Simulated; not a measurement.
# Si3Ni3Ce3, PBE +U: a self-consistent calculation at fixed positions

Program: an electronic-structure code (development build), plane waves with its own PAW datasets. The cell is a known structure type with other elements put in, at an estimated volume. It was generated, and needn't be a real material.

## Input

Lengths are in Å, energies in eV and positions fractional. Keys for the starting density, mixing and convergence are left out.

```yaml
crystal:
  lattice:
    - [3.598612, 6.232976, 0.0]
    - [-3.598612, 6.232976, 0.0]
    - [0.0, 0.0, 4.348742]
  atoms:
    - { symbol: Si, position: [0.0, 0.0, 0.0] }
    - { symbol: Si, position: [0.3333, 0.3334, 0.5] }
    - { symbol: Si, position: [0.6667, 0.6666, 0.5] }
    - { symbol: Ni, position: [0.7572, 0.2428, 0.5], spin: 2.0 }
    - { symbol: Ni, position: [0.2428, 0.0, 0.5], spin: 2.0 }
    - { symbol: Ni, position: [0.0, 0.7572, 0.5], spin: 2.0 }
    - { symbol: Ce, position: [0.4224, 0.5776, 0.0], spin: 1.0 }
    - { symbol: Ce, position: [0.5776, 0.0, 0.0], spin: 1.0 }
    - { symbol: Ce, position: [0.0, 0.4224, 0.0], spin: 1.0 }
kpoints:
  mp_grid: { grid: [3, 3, 4], shift: [0.0, 0.0, 0.0] }
magnetization:
  spin_polarized: true
scf:
  occupations: { method: fermi_dirac, width: 0.0924 }
hamiltonian:
  pseudopotentials: { kind: paw }
  xc: pbe
  hubbard:
    projectors: all-electron-ortho-atomic
    sites:
      - { species: Ce, l: f, u_eff: 4.24 }
      - { species: Ni, l: d, u_eff: 6.06 }
basis:
  ecutwfc: 420
```

## Result

- Free energy: -39148.8414 eV per cell, -4349.8713 eV per atom (its zero depends on the PAW datasets)
- Energy extrapolated to zero smearing: -39148.8115 eV per cell
- Valence electrons: 102
- k-points at the start of the run: 19 (the crystal's symmetry wasn't imposed)
- Spin: collinear
- Total spin moment of the cell: about 5.9 μB

Electrons near each atom are the smooth valence density's integral over a sphere (radii in Å: Si 1.40, Ni 1.38, Ce 1.40). The spheres may overlap, only waves up to 11 Å⁻¹ are summed, and the values aren't ionic charges. The spin moments are the program's own, from other spheres that don't overlap.

| Atom | Electrons | Spin moment, μB |
|---|---|---|
| Si 1 | 3.10 | -0.02 |
| Si 2 | 3.27 | -0.03 |
| Si 3 | 3.29 | -0.04 |
| Ni 4 | 17.24 | 0.98 |
| Ni 5 | 17.24 | 0.98 |
| Ni 6 | 17.24 | 0.98 |
| Ce 7 | 9.32 | 0.97 |
| Ce 8 | 9.32 | 0.97 |
| Ce 9 | 9.32 | 0.97 |

Long-wave Fourier components of the smooth valence density, as its integral over the cell times exp(-iG·r), in electrons:

| h k l | d, Å | Re | Im |
|---|---|---|---|
| 0 1 0 | 6.233 | 11.0 | -0.01 |
| 1 0 0 | 6.233 | 11.0 | -0.01 |
| 1 1 0 | 6.233 | 11.0 | 0.01 |
| 0 0 1 | 4.349 | -27.1 | 0.00 |
| 1 -1 0 | 3.599 | -15.3 | -17.6 |
| 1 2 0 | 3.599 | -15.3 | -17.6 |
| 2 1 0 | 3.599 | -15.3 | 17.6 |
| 0 1 1 | 3.567 | -17.1 | 0.01 |
| 0 1 -1 | 3.567 | -17.1 | 0.01 |
| 1 0 1 | 3.567 | -17.1 | 0.01 |
| 1 0 -1 | 3.567 | -17.1 | 0.01 |
| 1 1 1 | 3.567 | -17.1 | -0.01 |
| 1 1 -1 | 3.567 | -17.1 | -0.01 |
| 0 2 0 | 3.116 | -3.57 | 0.01 |

This state isn't known to be the ground state. An open f shell has many self-consistent states, and a run often ends in a higher one.
